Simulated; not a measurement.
# Si4Er2Pd4, a composed functional: a self-consistent calculation at fixed positions

Program: an electronic-structure code (development build), plane waves with its own PAW datasets. The cell is a slab in vacuum. It was generated, and needn't be a real material.

## Input

Lengths are in Å, energies in eV and positions fractional. Keys for the starting density, mixing and convergence are left out.

```yaml
crystal:
  lattice:
    - [5.86556, 0.0, 0.0]
    - [1.410652, -3.870503, 0.0]
    - [0.0, 0.0, 18.31675]
  atoms:
    - { symbol: Si, position: [0.882342, 0.567345, 0.066097] }
    - { symbol: Si, position: [0.153944, 0.484041, 0.279133] }
    - { symbol: Si, position: [0.248092, 0.350913, 0.0073] }
    - { symbol: Si, position: [0.545655, 0.228229, 0.217778] }
    - { symbol: Er, position: [0.180322, 0.950177, 0.167336] }
    - { symbol: Er, position: [0.449087, 0.862134, 0.362504] }
    - { symbol: Pd, position: [0.587529, 0.266989, 0.090504] }
    - { symbol: Pd, position: [0.890259, 0.025504, 0.293012] }
    - { symbol: Pd, position: [0.76015, 0.616322, 0.179065] }
    - { symbol: Pd, position: [0.026077, 0.402732, 0.394711] }
kpoints:
  mp_grid: { grid: [3, 5, 1], shift: [0.5, 0.0, 0.0] }
magnetization:
  spin_polarized: false
scf:
  occupations: { method: fermi_dirac }
  lower_state_search: "off"
hamiltonian:
  pseudopotentials: { kind: paw }
  xc: { exchange: { b88: 0.43, rpw86: 0.57 }, correlation: pbe }
basis:
  ecutwfc: 420
```

## Result

- Free energy: -54877.9579 eV per cell, -5487.7958 eV per atom (its zero depends on the PAW datasets)
- Energy extrapolated to zero smearing: -54877.3268 eV per cell
- Valence electrons: 132
- k-points at the start of the run: 8
- Spin: not polarised

Electrons near each atom are the smooth valence density's integral over a sphere (radii in Å: Si 1.40, Er 1.40, Pd 1.40). The spheres may overlap, only waves up to 11 Å⁻¹ are summed, and the values aren't ionic charges.

| Atom | Electrons |
|---|---|
| Si 1 | 3.60 |
| Si 2 | 3.78 |
| Si 3 | 3.07 |
| Si 4 | 3.77 |
| Er 5 | 20.04 |
| Er 6 | 19.95 |
| Pd 7 | 17.44 |
| Pd 8 | 17.53 |
| Pd 9 | 17.64 |
| Pd 10 | 17.28 |

Long-wave Fourier components of the smooth valence density, as the integral over the cell of the density times exp(-iG·r), in electrons:

| h k l | d, Å | Re | Im |
|---|---|---|---|
| 0 0 1 | 18.317 | 8.09 | -98.2 |
| 0 0 2 | 9.158 | -28.6 | -3.81 |
| 0 0 3 | 6.106 | 1.24 | -23.9 |
| 1 0 0 | 5.511 | 6.43 | 5.71 |
| 1 0 1 | 5.277 | -3.46 | -0.07 |
| 1 0 -1 | 5.277 | -15.7 | 15.8 |
| 1 0 2 | 4.722 | -1.65 | 2.13 |
| 1 0 -2 | 4.722 | -20.8 | -13.3 |
| 0 0 4 | 4.579 | -39.1 | 4.57 |
| 1 0 3 | 4.091 | -9.62 | 12.4 |
| 1 0 -3 | 4.091 | 0.25 | -14.2 |
| 0 1 0 | 3.870 | 13.0 | 0.45 |
| 1 1 0 | 3.847 | -0.92 | -21.5 |
| 0 1 1 | 3.787 | 4.54 | -23.2 |

This state isn't known to be the ground state. Spin polarisation was switched off, and a magnetic state may lie much lower.
